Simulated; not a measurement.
# Sb4In4, a composed functional: a self-consistent calculation at fixed positions

Program: an electronic-structure code (development build), plane waves with its own PAW datasets. The cell is a crystal's, with a point defect. It was generated, and needn't be a real material.

## Input

Lengths are in Å, energies in eV and positions fractional. Keys for the starting density, mixing and convergence are left out.

```yaml
crystal:
  lattice:
    - [5.849171, -0.099208, 0.055087]
    - [-0.093042, 5.532664, 0.198098]
    - [0.05908, 0.226535, 6.305684]
  atoms:
    - { symbol: Sb, position: [0.052921, 0.454178, 0.055901] }
    - { symbol: In, position: [0.005141, 0.476254, 0.556913] }
    - { symbol: Sb, position: [0.523103, 0.97142, 0.369341] }
    - { symbol: Sb, position: [0.472955, 0.994199, 0.867985] }
    - { symbol: In, position: [0.008297, 0.929451, 0.98229] }
    - { symbol: Sb, position: [0.001427, 0.966356, 0.508191] }
    - { symbol: In, position: [0.535965, 0.466404, 0.973196] }
    - { symbol: In, position: [0.533318, 0.471736, 0.516796] }
kpoints:
  mp_grid: { grid: [3, 3, 3], shift: [0.0, 0.5, 0.0] }
magnetization:
  spin_polarized: false
scf:
  occupations: { method: fermi_dirac, width: 0.0274 }
  lower_state_search: "off"
hamiltonian:
  pseudopotentials: { kind: paw }
  xc: { exchange: { b88: 0.19, rpbe: 0.81 }, correlation: pbesol }
basis:
  ecutwfc: 420
```

## Result

- Free energy: -48489.1867 eV per cell, -6061.1483 eV per atom (its zero depends on the PAW datasets)
- Energy extrapolated to zero smearing: -48489.1815 eV per cell
- Valence electrons: 112
- k-points at the start of the run: 14
- Spin: not polarised

Electrons near each atom are the smooth valence density's integral over a sphere (radii in Å: Sb 1.40, In 1.40). The spheres may overlap, only waves up to 11 Å⁻¹ are summed, and the values aren't ionic charges.

| Atom | Electrons |
|---|---|
| Sb 1 | 13.20 |
| In 2 | 11.58 |
| Sb 3 | 13.09 |
| Sb 4 | 13.15 |
| In 5 | 11.56 |
| Sb 6 | 13.17 |
| In 7 | 11.54 |
| In 8 | 11.54 |

Long-wave Fourier components of the smooth valence density, as its integral over the cell times exp(-iG·r), in electrons:

| h k l | d, Å | Re | Im |
|---|---|---|---|
| 0 0 1 | 6.293 | -0.29 | 4.50 |
| 1 0 0 | 5.846 | 0.23 | -0.77 |
| 0 1 0 | 5.519 | 2.87 | 0.59 |
| 1 0 1 | 4.327 | 0.44 | -7.09 |
| 0 1 1 | 4.306 | -2.80 | -1.78 |
| 1 0 -1 | 4.239 | -1.39 | -4.52 |
| 1 -1 0 | 4.085 | -3.24 | -4.26 |
| 0 1 -1 | 4.009 | -3.68 | -0.77 |
| 1 1 0 | 3.945 | -3.68 | 2.07 |
| 1 -1 -1 | 3.489 | -8.78 | -4.21 |
| 1 1 1 | 3.446 | -1.89 | 5.79 |
| 1 -1 1 | 3.367 | 3.63 | 1.66 |
| 1 1 -1 | 3.248 | -4.36 | -2.57 |
| 0 0 2 | 3.146 | 43.5 | 9.03 |

This state isn't known to be the ground state.
